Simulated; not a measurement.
# TbRh5, a composed functional: a self-consistent calculation at fixed positions

Program: an electronic-structure code (development build), plane waves with its own PAW datasets. The cell is a known structure type with other elements put in, at an estimated volume. It was generated, and needn't be a real material.

## Input

Lengths are in Å, energies in eV and positions fractional. Keys for the starting density, mixing and convergence are left out.

```yaml
crystal:
  lattice:
    - [2.61051018, 4.52153335, 0.0]
    - [-2.61051018, 4.52153335, 0.0]
    - [0.0, 0.0, 4.19644294]
  atoms:
    - { symbol: Tb, position: [0.0, 0.0, 0.0] }
    - { symbol: Rh, position: [0.3333, 0.3334, 0.0] }
    - { symbol: Rh, position: [0.6666, 0.6667, 0.0] }
    - { symbol: Rh, position: [0.5, 0.5, 0.5] }
    - { symbol: Rh, position: [0.5, 0.0, 0.5] }
    - { symbol: Rh, position: [0.0, 0.5, 0.5] }
kpoints:
  mp_grid: { grid: [4, 4, 4], shift: [0.0, 0.0, 0.5] }
magnetization:
  spin_polarized: false
scf:
  occupations: { method: fermi_dirac }
  lower_state_search: "off"
hamiltonian:
  pseudopotentials: { kind: paw }
  xc:
    exchange: { pbe: { weight: 1.0, kappa: 1.173, mu: 0.1587 } }
    correlation: lyp
basis:
  ecutwfc: 420
```

## Result

- Free energy: -41647.1391 eV per cell, -6941.1899 eV per atom (its zero depends on the PAW datasets)
- Energy extrapolated to zero smearing: -41646.6555 eV per cell
- Valence electrons: 104
- k-points at the start of the run: 14
- Spin: not polarised

Electrons near each atom are the smooth valence density's integral over a sphere (radii in Å: Tb 1.40, Rh 1.40). The spheres may overlap, only waves up to 11 Å⁻¹ are summed, and the values aren't ionic charges.

| Atom | Electrons |
|---|---|
| Tb 1 | 16.86 |
| Rh 2 | 16.48 |
| Rh 3 | 16.48 |
| Rh 4 | 16.50 |
| Rh 5 | 16.50 |
| Rh 6 | 16.50 |

Long-wave Fourier components of the smooth valence density, as its integral over the cell times exp(-iG·r), in electrons:

| h k l | d, Å | Re | Im |
|---|---|---|---|
| 0 1 0 | 4.521 | -12.6 | 0.00 |
| 1 0 0 | 4.521 | -12.6 | 0.00 |
| 1 1 0 | 4.521 | -12.6 | 0.00 |
| 0 0 1 | 4.196 | 1.14 | 0.00 |
| 0 1 1 | 3.076 | 11.8 | 0.00 |
| 0 1 -1 | 3.076 | 11.8 | 0.00 |
| 1 0 1 | 3.076 | 11.8 | 0.00 |
| 1 0 -1 | 3.076 | 11.8 | 0.00 |
| 1 1 1 | 3.076 | 11.8 | 0.00 |
| 1 1 -1 | 3.076 | 11.8 | 0.00 |
| 1 -1 0 | 2.611 | 19.5 | 0.01 |
| 1 2 0 | 2.611 | 19.5 | -0.01 |
| 2 1 0 | 2.611 | 19.5 | 0.01 |
| 0 2 0 | 2.261 | 24.7 | 0.00 |

This state isn't known to be the ground state.
